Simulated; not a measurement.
# Cr2F6K2, PBE +U: a self-consistent calculation at fixed positions

Program: an electronic-structure code (development build), plane waves with its own PAW datasets. The cell is a known structure type with other elements put in, at an estimated volume. It was generated, and needn't be a real material.

## Input

Lengths are in Å, energies in eV and positions fractional. Keys for the starting density, mixing and convergence are left out.

```yaml
crystal:
  lattice:
    - [0.0, 4.35442995, 4.35442995]
    - [4.35442995, 0.0, 4.35442995]
    - [4.35442995, 4.35442995, 0.0]
  atoms:
    - { symbol: Cr, position: [0.0, 0.0, 0.0], spin: 3.0 }
    - { symbol: Cr, position: [0.5, 0.5, 0.5], spin: 3.0 }
    - { symbol: F, position: [0.75, 0.25, 0.25] }
    - { symbol: F, position: [0.25, 0.75, 0.75] }
    - { symbol: F, position: [0.25, 0.75, 0.25] }
    - { symbol: F, position: [0.75, 0.25, 0.75] }
    - { symbol: F, position: [0.25, 0.25, 0.75] }
    - { symbol: F, position: [0.75, 0.75, 0.25] }
    - { symbol: K, position: [0.25, 0.25, 0.25] }
    - { symbol: K, position: [0.75, 0.75, 0.75] }
kpoints:
  mp_grid: { grid: [4, 4, 4], shift: [0.0, 0.0, 0.0] }
magnetization:
  spin_polarized: true
scf:
  occupations: { method: fermi_dirac }
hamiltonian:
  pseudopotentials: { kind: paw }
  xc: pbe
  hubbard:
    sites: [{ species: Cr, l: d, u_eff: 6.1 }]
    projectors: all-electron-ortho-atomic
basis:
  ecutwfc: 420
```

## Result

- Free energy: -14685.7953 eV per cell, -1468.5795 eV per atom (its zero depends on the PAW datasets)
- Energy extrapolated to zero smearing: -14685.7953 eV per cell
- Valence electrons: 88
- k-points at the start of the run: 36 (the crystal's symmetry wasn't imposed)
- Spin: collinear
- Total spin moment of the cell: about 8.0 μB

Electrons near each atom are the smooth valence density's integral over a sphere (radii in Å: Cr 1.40, F 0.96, K 1.40). The spheres may overlap, only waves up to 11 Å⁻¹ are summed, and the values aren't ionic charges. The spin moments are the program's own, from other spheres that don't overlap.

| Atom | Electrons | Spin moment, μB |
|---|---|---|
| Cr 1 | 12.86 | 3.33 |
| Cr 2 | 12.86 | 3.33 |
| F 3 | 6.70 | 0.01 |
| F 4 | 6.70 | 0.01 |
| F 5 | 6.70 | 0.01 |
| F 6 | 6.70 | 0.01 |
| F 7 | 6.70 | 0.01 |
| F 8 | 6.70 | 0.01 |
| K 9 | 7.79 | 0.00 |
| K 10 | 7.79 | 0.00 |

Long-wave Fourier components of the smooth valence density, as its integral over the cell times exp(-iG·r), in electrons:

| h k l | d, Å | Re | Im |
|---|---|---|---|
| 0 1 1 | 4.354 | 21.8 | 0.00 |
| 1 0 1 | 4.354 | 21.9 | 0.00 |
| 1 1 0 | 4.354 | 21.9 | 0.00 |
| 0 1 -1 | 3.079 | 18.0 | 0.00 |
| 1 0 -1 | 3.079 | 17.9 | 0.00 |
| 1 1 2 | 3.079 | 17.9 | 0.00 |
| 1 -1 0 | 3.079 | 17.9 | 0.00 |
| 1 2 1 | 3.079 | 17.9 | 0.00 |
| 2 1 1 | 3.079 | 18.0 | 0.00 |
| 1 0 2 | 2.626 | -0.11 | 0.00 |
| 1 1 -1 | 2.626 | 0.11 | 0.00 |
| 1 2 0 | 2.626 | 0.11 | 0.00 |
| 1 -1 1 | 2.626 | -0.11 | 0.00 |
| 2 0 1 | 2.626 | -0.11 | 0.00 |

This state isn't known to be the ground state.
